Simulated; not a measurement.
# Cu2Cr4Se8, r2SCAN: a self-consistent calculation at fixed positions

Program: an electronic-structure code (development build), plane waves with its own PAW datasets. The cell is a known structure type with other elements put in, at an estimated volume. It was generated, and needn't be a real material.

## Input

Lengths are in Å, energies in eV and positions fractional. Keys for the starting density, mixing and convergence are left out.

```yaml
crystal:
  lattice:
    - [0.0, 5.166028, 5.166028]
    - [5.166028, 0.0, 5.166028]
    - [5.166028, 5.166028, 0.0]
  atoms:
    - { symbol: Cu, position: [0.0, 0.0, 0.0] }
    - { symbol: Cu, position: [0.25, 0.25, 0.25] }
    - { symbol: Cr, position: [0.625, 0.625, 0.625] }
    - { symbol: Cr, position: [0.125, 0.625, 0.625] }
    - { symbol: Cr, position: [0.625, 0.625, 0.125] }
    - { symbol: Cr, position: [0.625, 0.125, 0.625] }
    - { symbol: Se, position: [0.3841, 0.3841, 0.3841] }
    - { symbol: Se, position: [0.4023, 0.8659, 0.8659] }
    - { symbol: Se, position: [0.3841, 0.3841, 0.8477] }
    - { symbol: Se, position: [0.8659, 0.4023, 0.8659] }
    - { symbol: Se, position: [0.8477, 0.3841, 0.3841] }
    - { symbol: Se, position: [0.8659, 0.8659, 0.8659] }
    - { symbol: Se, position: [0.3841, 0.8477, 0.3841] }
    - { symbol: Se, position: [0.8659, 0.8659, 0.4023] }
kpoints:
  mp_grid: { grid: [3, 3, 3], shift: [0.0, 0.0, 0.0] }
magnetization:
  spin_polarized: false
scf:
  occupations: { method: fermi_dirac }
  lower_state_search: "off"
hamiltonian:
  pseudopotentials: { kind: paw }
  xc: r2scan
basis:
  ecutwfc: 500
```

## Result

- Free energy: -70620.8139 eV per cell, -5044.3439 eV per atom (its zero depends on the PAW datasets)
- Energy extrapolated to zero smearing: -70620.4179 eV per cell
- Valence electrons: 222
- k-points at the start of the run: 4
- Spin: not polarised

Electrons near each atom are the smooth valence density's integral over a sphere (radii in Å: Cu 1.40, Cr 1.40, Se 1.40). The spheres may overlap, only waves up to 11 Å⁻¹ are summed, and the values aren't ionic charges.

| Atom | Electrons |
|---|---|
| Cu 1 | 18.62 |
| Cu 2 | 18.62 |
| Cr 3 | 13.44 |
| Cr 4 | 13.44 |
| Cr 5 | 13.44 |
| Cr 6 | 13.44 |
| Se 7 | 15.18 |
| Se 8 | 15.18 |
| Se 9 | 15.18 |
| Se 10 | 15.18 |
| Se 11 | 15.18 |
| Se 12 | 15.18 |
| Se 13 | 15.18 |
| Se 14 | 15.18 |

Long-wave Fourier components of the smooth valence density, as its integral over the cell times exp(-iG·r), in electrons:

| h k l | d, Å | Re | Im |
|---|---|---|---|
| 0 1 0 | 5.965 | -6.87 | 6.87 |
| 1 0 0 | 5.965 | -6.87 | 6.87 |
| 0 0 1 | 5.965 | -6.87 | 6.87 |
| 1 1 1 | 5.965 | -6.87 | -6.87 |
| 1 1 2 | 3.653 | 32.6 | 0.00 |
| 1 2 1 | 3.653 | 32.6 | 0.00 |
| 1 -1 0 | 3.653 | 32.6 | 0.00 |
| 2 1 1 | 3.653 | 32.6 | 0.00 |
| 0 1 -1 | 3.653 | 32.6 | 0.00 |
| 1 0 -1 | 3.653 | 32.6 | 0.00 |
| 0 2 1 | 3.115 | 26.5 | 26.5 |
| 2 0 1 | 3.115 | 26.5 | 26.5 |
| 0 1 2 | 3.115 | 26.5 | 26.5 |
| 1 0 2 | 3.115 | 26.5 | 26.5 |

This state isn't known to be the ground state.
